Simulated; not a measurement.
# NiTl2O2, a composed functional: a self-consistent calculation at fixed positions

Program: an electronic-structure code (development build), plane waves with its own PAW datasets. The cell is a known structure type with other elements put in, at an estimated volume. It was generated, and needn't be a real material.

## Input

Lengths are in Å, energies in eV and positions fractional. Keys for the starting density, mixing and convergence are left out.

```yaml
crystal:
  lattice:
    - [3.16108021, 0.0, 0.0]
    - [-1.5805401, 2.73757738, 0.0]
    - [-1.5805401, 0.91252612, 8.673755]
  atoms:
    - { symbol: Ni, position: [0.0, 0.0, 0.0] }
    - { symbol: Tl, position: [0.21395, 0.78605, 0.64185] }
    - { symbol: Tl, position: [0.78605, 0.21395, 0.35815] }
    - { symbol: O, position: [0.37589, 0.62411, 0.12767] }
    - { symbol: O, position: [0.62411, 0.37589, 0.87233] }
kpoints:
  mp_grid: { grid: [7, 7, 2], shift: [0.0, 0.0, 0.5] }
magnetization:
  spin_polarized: false
scf:
  occupations: { method: fermi_dirac }
  lower_state_search: "off"
hamiltonian:
  pseudopotentials: { kind: paw }
  xc: { exchange: r2scan, correlation: pbe }
basis:
  ecutwfc: 500
```

## Result

- Free energy: -29892.0311 eV per cell, -5978.4062 eV per atom (its zero depends on the PAW datasets)
- Energy extrapolated to zero smearing: -29891.9628 eV per cell
- Valence electrons: 56
- k-points at the start of the run: 28
- Spin: not polarised

Electrons near each atom are the smooth valence density's integral over a sphere (radii in Å: Ni 1.38, Tl 1.40, O 0.95). The spheres may overlap, only waves up to 11 Å⁻¹ are summed, and the values aren't ionic charges.

| Atom | Electrons |
|---|---|
| Ni 1 | 17.39 |
| Tl 2 | 11.32 |
| Tl 3 | 11.32 |
| O 4 | 5.56 |
| O 5 | 5.56 |

Long-wave Fourier components of the smooth valence density, as its integral over the cell times exp(-iG·r), in electrons:

| h k l | d, Å | Re | Im |
|---|---|---|---|
| 0 0 1 | 8.674 | 10.5 | 0.00 |
| 0 0 2 | 4.337 | 11.2 | 0.00 |
| 0 0 3 | 2.891 | 18.5 | 0.00 |
| 0 1 0 | 2.723 | 9.72 | 0.00 |
| 1 0 0 | 2.723 | 9.72 | 0.00 |
| 1 -1 -1 | 2.723 | 9.72 | 0.00 |
| 0 1 1 | 2.679 | 1.93 | 0.00 |
| 1 0 -1 | 2.679 | 1.93 | 0.00 |
| 1 -1 0 | 2.679 | 1.93 | 0.00 |
| 0 1 -1 | 2.523 | 11.4 | 0.00 |
| 1 0 1 | 2.523 | 11.4 | 0.00 |
| 1 -1 -2 | 2.523 | 11.4 | 0.00 |
| 0 1 2 | 2.423 | 27.1 | 0.00 |
| 1 0 -2 | 2.423 | 27.1 | 0.00 |

This state isn't known to be the ground state.
